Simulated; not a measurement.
# SnPtEu, r2SCANh: a self-consistent calculation at fixed positions

Program: an electronic-structure code (development build), plane waves with its own PAW datasets. The cell is a known structure type with other elements put in, at an estimated volume. It was generated, and needn't be a real material.

## Input

Lengths are in Å, energies in eV and positions fractional. Keys for the starting density, mixing and convergence are left out.

```yaml
crystal:
  lattice:
    - [0.0, 3.499182, 3.499182]
    - [3.499182, 0.0, 3.499182]
    - [3.499182, 3.499182, 0.0]
  atoms:
    - { symbol: Sn, position: [0.0, 0.0, 0.0] }
    - { symbol: Pt, position: [0.25, 0.25, 0.25] }
    - { symbol: Eu, position: [0.5, 0.5, 0.5] }
kpoints:
  mp_grid: { grid: [3, 3, 3], shift: [0, 0, 0] }
magnetization:
  spin_polarized: false
scf:
  occupations: { method: gaussian, width: 0.251 }
hamiltonian:
  pseudopotentials: { kind: paw }
  xc: r2scanh
basis:
  ecutwfc: 500
```

## Result

The hybrid ran on the mesh above. Its free energy and density were then corrected to a 5×5×5 mesh, by adding the change that an r2SCAN run showed between the two meshes.

- Free energy: -27348.0433 eV per cell, -9116.0144 eV per atom (its zero depends on the PAW datasets)
- Valence electrons: 49
- Spin: not polarised

Electrons near each atom are the smooth valence density's integral over a sphere (radii in Å: Sn 1.40, Pt 1.40, Eu 1.40). The spheres may overlap, only waves up to 11 Å⁻¹ are summed, and the values aren't ionic charges.

| Atom | Electrons |
|---|---|
| Sn 1 | 12.14 |
| Pt 2 | 16.94 |
| Eu 3 | 14.54 |

Long-wave Fourier components of the smooth valence density, as the integral over the cell of the density times exp(-iG·r), in electrons:

| h k l | d, Å | Re | Im |
|---|---|---|---|
| 0 1 0 | 4.040 | -1.73 | -13.6 |
| 1 0 0 | 4.040 | -1.74 | -13.6 |
| 0 0 1 | 4.040 | -1.73 | -13.6 |
| 1 1 1 | 4.040 | -1.73 | 13.6 |
| 0 1 1 | 3.499 | 7.52 | 0.01 |
| 1 0 1 | 3.499 | 7.52 | -0.01 |
| 1 1 0 | 3.499 | 7.52 | -0.01 |
| 1 2 1 | 2.474 | 23.3 | 0.00 |
| 2 1 1 | 2.474 | 23.3 | 0.01 |
| 0 1 -1 | 2.474 | 23.3 | 0.00 |
| 1 0 -1 | 2.474 | 23.3 | 0.01 |
| 1 1 2 | 2.474 | 23.3 | 0.00 |
| 1 -1 0 | 2.474 | 23.3 | 0.01 |
| 0 1 2 | 2.110 | -0.77 | 6.86 |

This state isn't known to be the ground state. Spin polarisation was switched off, and a magnetic state may lie much lower.
